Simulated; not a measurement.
# As6V8, r2SCAN: a self-consistent calculation at fixed positions

Program: an electronic-structure code (development build), plane waves with its own PAW datasets. The cell is strained, with displaced atoms. It was generated, and needn't be a real material.

## Input

Lengths are in Å, energies in eV and positions fractional. Keys for the starting density, mixing and convergence are left out.

```yaml
crystal:
  lattice:
    - [-0.017639, 3.318709, -0.007178]
    - [6.736833, -1.695033, -0.125324]
    - [1.822736, 0.010437, -9.006015]
  atoms:
    - { symbol: As, position: [0.044806, 0.146165, 0.719602] }
    - { symbol: As, position: [0.904877, 0.862857, 0.264816] }
    - { symbol: V, position: [0.005354, 0.999878, 0.99688] }
    - { symbol: As, position: [0.81659, 0.654743, 0.648857] }
    - { symbol: As, position: [0.184181, 0.348904, 0.348775] }
    - { symbol: V, position: [0.008062, 0.997219, 0.509291] }
    - { symbol: V, position: [0.426177, 0.882152, 0.724678] }
    - { symbol: V, position: [0.549423, 0.129308, 0.271529] }
    - { symbol: V, position: [0.200027, 0.444129, 0.821851] }
    - { symbol: V, position: [0.778888, 0.540179, 0.18696] }
    - { symbol: As, position: [0.36649, 0.714601, 0.997748] }
    - { symbol: As, position: [0.61834, 0.279375, 0.010394] }
    - { symbol: V, position: [0.64863, 0.304992, 0.554786] }
    - { symbol: V, position: [0.346058, 0.665039, 0.447025] }
kpoints:
  mp_grid: { grid: [6, 3, 2], shift: [0.0, 0.0, 0.0] }
magnetization:
  spin_polarized: false
scf:
  occupations: { method: fermi_dirac }
  lower_state_search: "off"
hamiltonian:
  pseudopotentials: { kind: paw }
  xc: r2scan
basis:
  ecutwfc: 500
```

## Result

- Free energy: -52530.8135 eV per cell, -3752.2010 eV per atom (its zero depends on the PAW datasets)
- Energy extrapolated to zero smearing: -52530.6338 eV per cell
- Valence electrons: 194
- k-points at the start of the run: 20
- Spin: not polarised

Electrons near each atom are the smooth valence density's integral over a sphere (radii in Å: As 1.40, V 1.40). The spheres may overlap, only waves up to 11 Å⁻¹ are summed, and the values aren't ionic charges.

| Atom | Electrons |
|---|---|
| As 1 | 14.94 |
| As 2 | 14.68 |
| V 3 | 12.37 |
| As 4 | 14.77 |
| As 5 | 14.88 |
| V 6 | 12.72 |
| V 7 | 12.64 |
| V 8 | 12.64 |
| V 9 | 12.41 |
| V 10 | 12.52 |
| As 11 | 14.43 |
| As 12 | 14.52 |
| V 13 | 12.60 |
| V 14 | 12.41 |

Long-wave Fourier components of the smooth valence density, as the integral over the cell of the density times exp(-iG·r), in electrons:

| h k l | d, Å | Re | Im |
|---|---|---|---|
| 0 0 1 | 8.969 | -8.94 | -0.28 |
| 0 1 0 | 6.568 | 3.95 | -2.85 |
| 0 1 1 | 5.951 | -2.07 | 2.97 |
| 0 1 -1 | 4.824 | 0.03 | -1.50 |
| 0 0 2 | 4.485 | -3.30 | -4.41 |
| 0 1 2 | 4.147 | 6.27 | -3.20 |
| 0 1 -2 | 3.378 | -10.3 | 4.32 |
| 0 2 1 | 3.326 | 7.75 | 1.66 |
| 0 2 0 | 3.284 | -9.88 | -0.71 |
| 1 -1 0 | 3.226 | 11.6 | 1.19 |
| 1 0 0 | 3.209 | 7.81 | 0.42 |
| 1 -1 -1 | 3.084 | 2.54 | 1.24 |
| 1 0 1 | 3.078 | 2.25 | 3.14 |
| 0 0 3 | 2.990 | 29.8 | 3.87 |

This state isn't known to be the ground state.
